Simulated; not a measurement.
# O6Pb2TeMg, r2SCAN: a self-consistent calculation at fixed positions

Program: an electronic-structure code (development build), plane waves with its own PAW datasets. The cell is strained, with displaced atoms. It was generated, and needn't be a real material.

## Input

Lengths are in Å, energies in eV and positions fractional. Keys for the starting density, mixing and convergence are left out.

```yaml
crystal:
  lattice:
    - [0.00242, 4.09687, 4.090671]
    - [4.078817, -0.02418, 4.117272]
    - [4.058709, 4.103363, -0.004072]
  atoms:
    - { symbol: O, position: [0.739523, 0.247928, 0.273362] }
    - { symbol: O, position: [0.258004, 0.727106, 0.265745] }
    - { symbol: O, position: [0.259435, 0.739704, 0.733092] }
    - { symbol: O, position: [0.747307, 0.262867, 0.737619] }
    - { symbol: O, position: [0.268848, 0.25691, 0.73848] }
    - { symbol: O, position: [0.737178, 0.745261, 0.252018] }
    - { symbol: Pb, position: [0.232546, 0.255389, 0.260649] }
    - { symbol: Pb, position: [0.745329, 0.754294, 0.754968] }
    - { symbol: Te, position: [0.495971, 0.496181, 0.506321] }
    - { symbol: Mg, position: [0.993125, 0.992958, 0.013528] }
kpoints:
  mp_grid: { grid: [4, 4, 4], shift: [0.0, 0.0, 0.0] }
magnetization:
  spin_polarized: false
scf:
  occupations: { method: fermi_dirac }
  lower_state_search: "off"
hamiltonian:
  pseudopotentials: { kind: paw }
  xc: r2scan
basis:
  ecutwfc: 500
```

## Result

- Free energy: -36174.6011 eV per cell, -3617.4601 eV per atom (its zero depends on the PAW datasets)
- Energy extrapolated to zero smearing: -36174.6011 eV per cell
- Valence electrons: 90
- k-points at the start of the run: 36
- Spin: not polarised

Electrons near each atom are the smooth valence density's integral over a sphere (radii in Å: O 0.95, Pb 1.40, Te 1.40, Mg 1.40). The spheres may overlap, only waves up to 11 Å⁻¹ are summed, and the values aren't ionic charges.

| Atom | Electrons |
|---|---|
| O 1 | 5.73 |
| O 2 | 5.72 |
| O 3 | 5.74 |
| O 4 | 5.70 |
| O 5 | 5.74 |
| O 6 | 5.70 |
| Pb 7 | 11.70 |
| Pb 8 | 11.69 |
| Te 9 | 15.05 |
| Mg 10 | 9.29 |

Long-wave Fourier components of the smooth valence density, as the integral over the cell of the density times exp(-iG·r), in electrons:

| h k l | d, Å | Re | Im |
|---|---|---|---|
| 0 1 0 | 4.756 | -5.84 | 0.03 |
| 0 0 1 | 4.725 | -7.02 | -0.20 |
| 1 1 1 | 4.719 | -6.32 | -0.12 |
| 1 0 0 | 4.715 | -5.15 | 0.16 |
| 1 0 1 | 4.112 | 10.6 | -0.66 |
| 1 1 0 | 4.106 | 10.6 | 1.38 |
| 0 1 1 | 4.067 | 10.7 | 1.25 |
| 0 1 -1 | 2.916 | 21.4 | 2.24 |
| 1 -1 0 | 2.898 | 21.2 | 2.06 |
| 1 2 1 | 2.898 | 21.3 | -0.14 |
| 2 1 1 | 2.895 | 21.3 | 1.95 |
| 1 1 2 | 2.886 | 21.3 | -1.34 |
| 1 0 -1 | 2.882 | 21.2 | 3.32 |
| 1 -1 1 | 2.486 | 1.34 | -0.36 |

This state isn't known to be the ground state.
